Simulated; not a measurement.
# Cs2HgCl4, r2SCAN: a self-consistent calculation at fixed positions

Program: an electronic-structure code (development build), plane waves with its own PAW datasets. The cell is a known structure type with other elements put in, at an estimated volume. It was generated, and needn't be a real material.

## Input

Lengths are in Å, energies in eV and positions fractional. Keys for the starting density, mixing and convergence are left out.

```yaml
crystal:
  lattice:
    - [7.546585, 0.0, 0.0]
    - [0.0, 7.546585, 0.0]
    - [0.0, 0.0, 4.761723]
  atoms:
    - { symbol: Cs, position: [0.0, 0.5, 0.5] }
    - { symbol: Cs, position: [0.5, 0.0, 0.5] }
    - { symbol: Hg, position: [0.0, 0.0, 0.0] }
    - { symbol: Cl, position: [0.221, 0.221, 0.0] }
    - { symbol: Cl, position: [0.779, 0.221, 0.0] }
    - { symbol: Cl, position: [0.779, 0.779, 0.0] }
    - { symbol: Cl, position: [0.221, 0.779, 0.0] }
kpoints:
  mp_grid: { grid: [3, 3, 4], shift: [0.0, 0.0, 0.0] }
magnetization:
  spin_polarized: false
scf:
  occupations: { method: methfessel_paxton, width: 0.0107 }
  lower_state_search: "off"
hamiltonian:
  pseudopotentials: { kind: paw }
  xc: r2scan
total_charge: -2
basis:
  ecutwfc: 500
```

## Result

- Free energy: -29531.9486 eV per cell, -4218.8498 eV per atom (its zero depends on the PAW datasets)
- Energy extrapolated to zero smearing: -29531.9487 eV per cell
- Valence electrons: 68
- k-points at the start of the run: 9
- Spin: not polarised

Electrons near each atom are the smooth valence density's integral over a sphere (radii in Å: Cs 1.40, Hg 1.40, Cl 1.28). The spheres may overlap, only waves up to 11 Å⁻¹ are summed, and the values aren't ionic charges.

| Atom | Electrons |
|---|---|
| Cs 1 | 6.73 |
| Cs 2 | 6.73 |
| Hg 3 | 18.98 |
| Cl 4 | 6.36 |
| Cl 5 | 6.36 |
| Cl 6 | 6.36 |
| Cl 7 | 6.36 |

Long-wave Fourier components of the smooth valence density, as its integral over the cell times exp(-iG·r), in electrons:

| h k l | d, Å | Re | Im |
|---|---|---|---|
| 0 1 0 | 7.547 | 23.0 | 0.00 |
| 1 0 0 | 7.547 | 23.0 | 0.00 |
| 1 1 0 | 5.336 | 5.90 | 0.00 |
| 1 -1 0 | 5.336 | 5.90 | 0.00 |
| 0 0 1 | 4.762 | 26.9 | 0.00 |
| 0 1 1 | 4.027 | 18.4 | 0.00 |
| 0 1 -1 | 4.027 | 18.4 | 0.00 |
| 1 0 1 | 4.027 | 18.4 | 0.00 |
| 1 0 -1 | 4.027 | 18.4 | 0.00 |
| 0 2 0 | 3.773 | 6.08 | 0.00 |
| 2 0 0 | 3.773 | 6.08 | 0.00 |
| 1 1 1 | 3.553 | 22.5 | 0.00 |
| 1 1 -1 | 3.553 | 22.5 | 0.00 |
| 1 -1 1 | 3.553 | 22.5 | 0.00 |

This state isn't known to be the ground state.
